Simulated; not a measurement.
# F6Rb2Ti, a composed functional: a self-consistent calculation at fixed positions

Program: an electronic-structure code (development build), plane waves with its own PAW datasets. The cell is a known structure type with other elements put in, then strained and with its atoms displaced. It was generated, and needn't be a real material.

## Input

Lengths are in Å, energies in eV and positions fractional. Keys for the starting density, mixing and convergence are left out.

```yaml
crystal:
  lattice:
    - [3.310038, 5.732708, -0.000187]
    - [-3.309503, 5.732399, -0.000344]
    - [8.8e-05, -0.000171, 3.7001]
  atoms:
    - { symbol: F, position: [0.233972, 0.794904, 0.502248] }
    - { symbol: F, position: [0.792161, 0.983075, 0.500901] }
    - { symbol: F, position: [0.984553, 0.207462, 0.494222] }
    - { symbol: Rb, position: [0.322792, 0.335875, 0.527027] }
    - { symbol: Rb, position: [0.649563, 0.66565, 0.526509] }
    - { symbol: F, position: [0.656077, 0.348099, 0.997398] }
    - { symbol: F, position: [0.352237, 0.011075, 0.02108] }
    - { symbol: F, position: [0.978826, 0.673848, 0.97702] }
    - { symbol: Ti, position: [0.015647, 0.995246, 0.001512], spin: 1.0 }
kpoints:
  mp_grid: { grid: [3, 3, 5], shift: [0.0, 0.0, 0.5] }
magnetization:
  spin_polarized: true
scf:
  occupations: { method: fermi_dirac, width: 0.0478 }
hamiltonian:
  pseudopotentials: { kind: paw }
  xc:
    exchange: { pbe: { weight: 1.0, kappa: 1.013, mu: 0.1672 } }
    correlation: pbe
basis:
  ecutwfc: 420
```

## Result

- Free energy: -13792.7872 eV per cell, -1532.5319 eV per atom (its zero depends on the PAW datasets)
- Energy extrapolated to zero smearing: -13792.7872 eV per cell
- Valence electrons: 72
- k-points at the start of the run: 23
- Spin: collinear, with every site's spin moment under 0.01 μB

Electrons near each atom are the smooth valence density's integral over a sphere (radii in Å: F 0.96, Rb 1.40, Ti 1.40). The spheres may overlap, only waves up to 11 Å⁻¹ are summed, and the values aren't ionic charges.

| Atom | Electrons |
|---|---|
| F 1 | 6.66 |
| F 2 | 6.62 |
| F 3 | 6.65 |
| Rb 4 | 7.50 |
| Rb 5 | 7.54 |
| F 6 | 6.62 |
| F 7 | 6.63 |
| F 8 | 6.62 |
| Ti 9 | 10.18 |

Long-wave Fourier components of the smooth valence density, as its integral over the cell times exp(-iG·r), in electrons:

| h k l | d, Å | Re | Im |
|---|---|---|---|
| 1 0 0 | 5.733 | 10.4 | 0.02 |
| 1 1 0 | 5.733 | 11.6 | -1.79 |
| 0 1 0 | 5.732 | 12.5 | 1.02 |
| 0 0 1 | 3.700 | -2.59 | 1.76 |
| 2 1 0 | 3.310 | 5.27 | 6.72 |
| 1 -1 0 | 3.310 | 7.42 | -7.01 |
| 1 2 0 | 3.310 | 4.89 | -6.02 |
| 1 1 -1 | 3.109 | 3.02 | 1.38 |
| 0 1 -1 | 3.109 | 3.71 | 1.53 |
| 1 0 -1 | 3.109 | 3.68 | 0.08 |
| 1 0 1 | 3.109 | 2.42 | 0.42 |
| 1 1 1 | 3.109 | 0.25 | 0.11 |
| 0 1 1 | 3.109 | 1.78 | -2.43 |
| 2 0 0 | 2.866 | -0.04 | 2.24 |

This state isn't known to be the ground state.
